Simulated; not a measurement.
# Se6Sb2MnK, a composed functional: a self-consistent calculation at fixed positions

Program: an electronic-structure code (development build), plane waves with its own PAW datasets. The cell is a known structure type with other elements put in, at an estimated volume. It was generated, and needn't be a real material.

## Input

Lengths are in Å, energies in eV and positions fractional. Keys for the starting density, mixing and convergence are left out.

```yaml
crystal:
  lattice:
    - [0.0, 6.629638, 0.0]
    - [6.629638, 0.0, 0.0]
    - [3.314819, 3.314819, -4.859679]
  atoms:
    - { symbol: Se, position: [0.218, 0.218, 0.564] }
    - { symbol: Se, position: [0.782, 0.782, 0.436] }
    - { symbol: Se, position: [0.21, 0.21, 0.0] }
    - { symbol: Se, position: [0.21, 0.79, 0.0] }
    - { symbol: Se, position: [0.79, 0.79, 0.0] }
    - { symbol: Se, position: [0.79, 0.21, 0.0] }
    - { symbol: Sb, position: [0.25, 0.75, 0.5] }
    - { symbol: Sb, position: [0.75, 0.25, 0.5] }
    - { symbol: Mn, position: [0.0, 0.0, 0.0] }
    - { symbol: K, position: [0.5, 0.5, 0.0] }
kpoints:
  mp_grid: { grid: [2, 2, 2], shift: [0, 0, 0] }
magnetization:
  spin_polarized: false
scf:
  occupations: { method: fermi_dirac }
hamiltonian:
  pseudopotentials: { kind: paw }
  xc:
    exchange: pbe
    correlation: pbe
    exx: { coeff: 0.253, omega: 0.283 }
total_charge: 1
basis:
  ecutwfc: 420
```

## Result

The hybrid ran on the mesh above. Its free energy and density were then corrected to a 4×4×4 mesh, by adding the change that a PBE run showed between the two meshes.

- Free energy: -51237.6286 eV per cell, -5123.7629 eV per atom (its zero depends on the PAW datasets)
- Valence electrons: 149
- k-points at the start of the run: 4
- Spin: not polarised

Electrons near each atom are the smooth valence density's integral over a sphere (radii in Å: Se 1.40, Sb 1.40, Mn 1.40, K 1.40). The spheres may overlap, only waves up to 11 Å⁻¹ are summed, and the values aren't ionic charges.

| Atom | Electrons |
|---|---|
| Se 1 | 15.11 |
| Se 2 | 15.11 |
| Se 3 | 15.37 |
| Se 4 | 15.37 |
| Se 5 | 15.37 |
| Se 6 | 15.37 |
| Sb 7 | 12.62 |
| Sb 8 | 12.62 |
| Mn 9 | 18.03 |
| K 10 | 8.14 |

Long-wave Fourier components of the smooth valence density, as its integral over the cell times exp(-iG·r), in electrons:

| h k l | d, Å | Re | Im |
|---|---|---|---|
| 0 1 0 | 5.477 | 25.5 | 0.00 |
| 0 1 1 | 5.477 | 25.5 | 0.00 |
| 1 0 0 | 5.477 | 25.5 | 0.00 |
| 1 0 1 | 5.477 | 25.5 | 0.00 |
| 0 0 1 | 4.860 | 25.5 | 0.00 |
| 1 1 1 | 4.688 | 26.6 | 0.00 |
| 1 -1 0 | 4.688 | 26.6 | 0.00 |
| 1 1 0 | 3.374 | 17.4 | 0.00 |
| 1 1 2 | 3.374 | 17.4 | 0.00 |
| 1 -1 1 | 3.374 | 17.4 | 0.00 |
| 1 -1 -1 | 3.374 | 17.4 | 0.00 |
| 0 2 1 | 3.315 | 18.3 | 0.00 |
| 2 0 1 | 3.315 | 18.3 | 0.00 |
| 0 1 2 | 2.911 | 4.04 | 0.00 |

This state isn't known to be the ground state.
